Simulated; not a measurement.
# Y, PBE: a self-consistent calculation at fixed positions

Program: an electronic-structure code (development build), plane waves with its own PAW datasets. The system is an isolated atom, molecule or cluster in a periodic box.

## Input

Lengths are in Å, energies in eV and positions fractional. Keys for the starting density, mixing and convergence are left out.

```yaml
crystal:
  lattice:
    - [7.062459, 0.0, 0.0]
    - [0.0, 7.062459, 0.0]
    - [0.0, 0.0, 7.062459]
  atoms:
    - { symbol: "Y", position: [0.5, 0.5, 0.5], spin: 1.0 }
kpoints:
  mp_grid: { grid: [1, 1, 1], shift: [0.0, 0.0, 0.0] }
magnetization:
  spin_polarized: true
scf:
  occupations: { method: gaussian, width: 0.1898 }
hamiltonian:
  pseudopotentials: { kind: paw }
  xc: pbe
basis:
  ecutwfc: 420
```

## Result

- Free energy: -3845.1359 eV per cell, -3845.1359 eV per atom (its zero depends on the PAW datasets)
- Energy extrapolated to zero smearing: -3845.1266 eV per cell
- Valence electrons: 11
- k-points at the start of the run: 1 (the crystal's symmetry wasn't imposed)
- Spin: collinear
- Total spin moment of the cell: about 1.0 μB

Electrons near each atom are the smooth valence density's integral over a sphere (radii in Å: Y 1.40). The spheres may overlap, only waves up to 11 Å⁻¹ are summed, and the values aren't ionic charges. The spin moments are the program's own, from other spheres that don't overlap.

| Atom | Electrons | Spin moment, μB |
|---|---|---|
| Y 1 | 8.67 | 0.97 |

Long-wave Fourier components of the smooth valence density, as its integral over the cell times exp(-iG·r), in electrons:

| h k l | d, Å | Re | Im |
|---|---|---|---|
| 0 0 1 | 7.062 | -9.03 | 0.00 |
| 0 1 0 | 7.062 | -9.06 | 0.00 |
| 1 0 0 | 7.062 | -9.03 | 0.00 |
| 0 1 1 | 4.994 | 7.77 | 0.00 |
| 0 1 -1 | 4.994 | 7.76 | 0.00 |
| 1 0 1 | 4.994 | 7.68 | 0.00 |
| 1 0 -1 | 4.994 | 7.68 | 0.00 |
| 1 1 0 | 4.994 | 7.76 | 0.00 |
| 1 -1 0 | 4.994 | 7.76 | 0.00 |
| 1 1 1 | 4.077 | -6.78 | 0.00 |
| 1 1 -1 | 4.077 | -6.78 | 0.00 |
| 1 -1 1 | 4.077 | -6.78 | 0.00 |
| 1 -1 -1 | 4.077 | -6.78 | 0.00 |
| 0 0 2 | 3.531 | 6.21 | 0.00 |

This state isn't known to be the ground state.
